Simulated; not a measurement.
# NaSn2As2, a composed functional: a self-consistent calculation at fixed positions

Program: an electronic-structure code (development build), plane waves with its own PAW datasets. The cell is a known structure type with other elements put in, at an estimated volume, with no exact symmetry. It was generated, and needn't be a real material.

## Input

Lengths are in Å, energies in eV and positions fractional. Keys for the starting density, mixing and convergence are left out.

```yaml
crystal:
  lattice:
    - [4.07336514, 0.17146915, -0.08932144]
    - [-1.88818549, 3.52384215, 0.04318852]
    - [-2.19217475, 1.11355075, 9.11953163]
  atoms:
    - { symbol: Na, position: [0.960267, 0.965169, 0.969186] }
    - { symbol: Sn, position: [0.254901, 0.803199, 0.600577] }
    - { symbol: Sn, position: [0.841628, 0.273268, 0.376571] }
    - { symbol: As, position: [0.368447, 0.668724, 0.22199] }
    - { symbol: As, position: [0.623473, 0.388931, 0.773828] }
kpoints:
  mp_grid: { grid: [5, 5, 2], shift: [0.5, 0.5, 0.0] }
magnetization:
  spin_polarized: false
scf:
  occupations: { method: gaussian, width: 0.1018 }
  lower_state_search: "off"
hamiltonian:
  pseudopotentials: { kind: paw }
  xc: { exchange: r2scan, correlation: pbesol }
basis:
  ecutwfc: 500
```

## Result

- Free energy: -23327.3794 eV per cell, -4665.4759 eV per atom (its zero depends on the PAW datasets)
- Energy extrapolated to zero smearing: -23327.3749 eV per cell
- Valence electrons: 67
- k-points at the start of the run: 26
- Spin: not polarised

Electrons near each atom are the smooth valence density's integral over a sphere (radii in Å: Na 1.40, Sn 1.40, As 1.40). The spheres may overlap, only waves up to 11 Å⁻¹ are summed, and the values aren't ionic charges.

| Atom | Electrons |
|---|---|
| Na 1 | 8.25 |
| Sn 2 | 12.12 |
| Sn 3 | 12.18 |
| As 4 | 14.02 |
| As 5 | 14.02 |

Long-wave Fourier components of the smooth valence density, as the integral over the cell of the density times exp(-iG·r), in electrons:

| h k l | d, Å | Re | Im |
|---|---|---|---|
| 0 0 1 | 9.069 | -6.73 | 0.30 |
| 0 0 2 | 4.534 | -13.1 | 2.76 |
| 1 0 0 | 3.618 | -4.00 | -0.14 |
| 1 0 -1 | 3.578 | 6.08 | 6.13 |
| 0 1 0 | 3.568 | -5.49 | 3.69 |
| 0 1 1 | 3.482 | 7.89 | 2.59 |
| 1 -1 -1 | 3.407 | -5.98 | -6.49 |
| 1 -1 0 | 3.284 | -11.7 | 0.71 |
| 0 1 -1 | 3.179 | -1.72 | 0.70 |
| 1 0 1 | 3.178 | -4.23 | 0.63 |
| 1 -1 -2 | 3.102 | 5.23 | -3.82 |
| 1 0 -2 | 3.099 | 40.0 | -8.10 |
| 0 0 3 | 3.023 | 4.20 | 5.03 |
| 0 1 2 | 3.005 | 38.6 | -0.42 |

This state isn't known to be the ground state.
